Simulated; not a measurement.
# Nb2P2O10, PBEsol: a self-consistent calculation at fixed positions

Program: an electronic-structure code (development build), plane waves with its own PAW datasets. The cell matches entry 1517720 of the Crystallography Open Database, at 1.039 times its volume per atom.

## Input

Lengths are in Å, energies in eV and positions fractional. Keys for the starting density, mixing and convergence are left out.

```yaml
crystal:
  lattice:
    - [6.47223289, 0.0, 0.0]
    - [0.0, 6.47223289, 0.0]
    - [0.0, 0.0, 4.1565616]
  atoms:
    - { symbol: Nb, position: [0.25, 0.25, 0.7826] }
    - { symbol: Nb, position: [0.75, 0.75, 0.2174] }
    - { symbol: P, position: [0.25, 0.75, 0.5] }
    - { symbol: P, position: [0.75, 0.25, 0.5] }
    - { symbol: O, position: [0.25, 0.25, 0.2074] }
    - { symbol: O, position: [0.75, 0.75, 0.7926] }
    - { symbol: O, position: [0.7422, 0.4453, 0.2865] }
    - { symbol: O, position: [0.0547, 0.7422, 0.2865] }
    - { symbol: O, position: [0.7578, 0.0547, 0.2865] }
    - { symbol: O, position: [0.4453, 0.7578, 0.2865] }
    - { symbol: O, position: [0.2578, 0.5547, 0.7135] }
    - { symbol: O, position: [0.9453, 0.2578, 0.7135] }
    - { symbol: O, position: [0.2422, 0.9453, 0.7135] }
    - { symbol: O, position: [0.5547, 0.2422, 0.7135] }
kpoints:
  mp_grid: { grid: [3, 3, 4], shift: [0.5, 0.5, 0.0] }
magnetization:
  spin_polarized: false
scf:
  occupations: { method: fermi_dirac }
  lower_state_search: "off"
hamiltonian:
  pseudopotentials: { kind: paw }
  xc: pbesol
basis:
  ecutwfc: 420
```

## Result

- Free energy: -16089.2866 eV per cell, -1149.2348 eV per atom (its zero depends on the PAW datasets)
- Energy extrapolated to zero smearing: -16089.2866 eV per cell
- Valence electrons: 96
- k-points at the start of the run: 9
- Spin: not polarised

Electrons near each atom are the smooth valence density's integral over a sphere (radii in Å: Nb 1.40, P 1.39, O 0.95). The spheres may overlap, only waves up to 11 Å⁻¹ are summed, and the values aren't ionic charges.

| Atom | Electrons |
|---|---|
| Nb 1 | 12.12 |
| Nb 2 | 12.12 |
| P 3 | 9.52 |
| P 4 | 9.52 |
| O 5 | 5.72 |
| O 6 | 5.72 |
| O 7 | 5.91 |
| O 8 | 5.91 |
| O 9 | 5.91 |
| O 10 | 5.91 |
| O 11 | 5.91 |
| O 12 | 5.91 |
| O 13 | 5.91 |
| O 14 | 5.91 |

Long-wave Fourier components of the smooth valence density, as its integral over the cell times exp(-iG·r), in electrons:

| h k l | d, Å | Re | Im |
|---|---|---|---|
| 1 1 0 | 4.577 | -8.98 | 0.00 |
| 1 -1 0 | 4.577 | 8.98 | 0.00 |
| 0 0 1 | 4.157 | -8.16 | 0.00 |
| 0 1 1 | 3.497 | 18.0 | 0.00 |
| 0 1 -1 | 3.497 | -18.0 | 0.00 |
| 1 0 1 | 3.497 | 18.0 | 0.00 |
| 1 0 -1 | 3.497 | -18.0 | 0.00 |
| 0 2 0 | 3.236 | -31.1 | 0.00 |
| 2 0 0 | 3.236 | -31.1 | 0.00 |
| 1 1 1 | 3.077 | -11.1 | 0.00 |
| 1 1 -1 | 3.077 | -11.1 | 0.00 |
| 1 -1 1 | 3.077 | 11.1 | 0.00 |
| 1 -1 -1 | 3.077 | 11.1 | 0.00 |
| 0 2 1 | 2.554 | -1.71 | 0.00 |

This state isn't known to be the ground state.
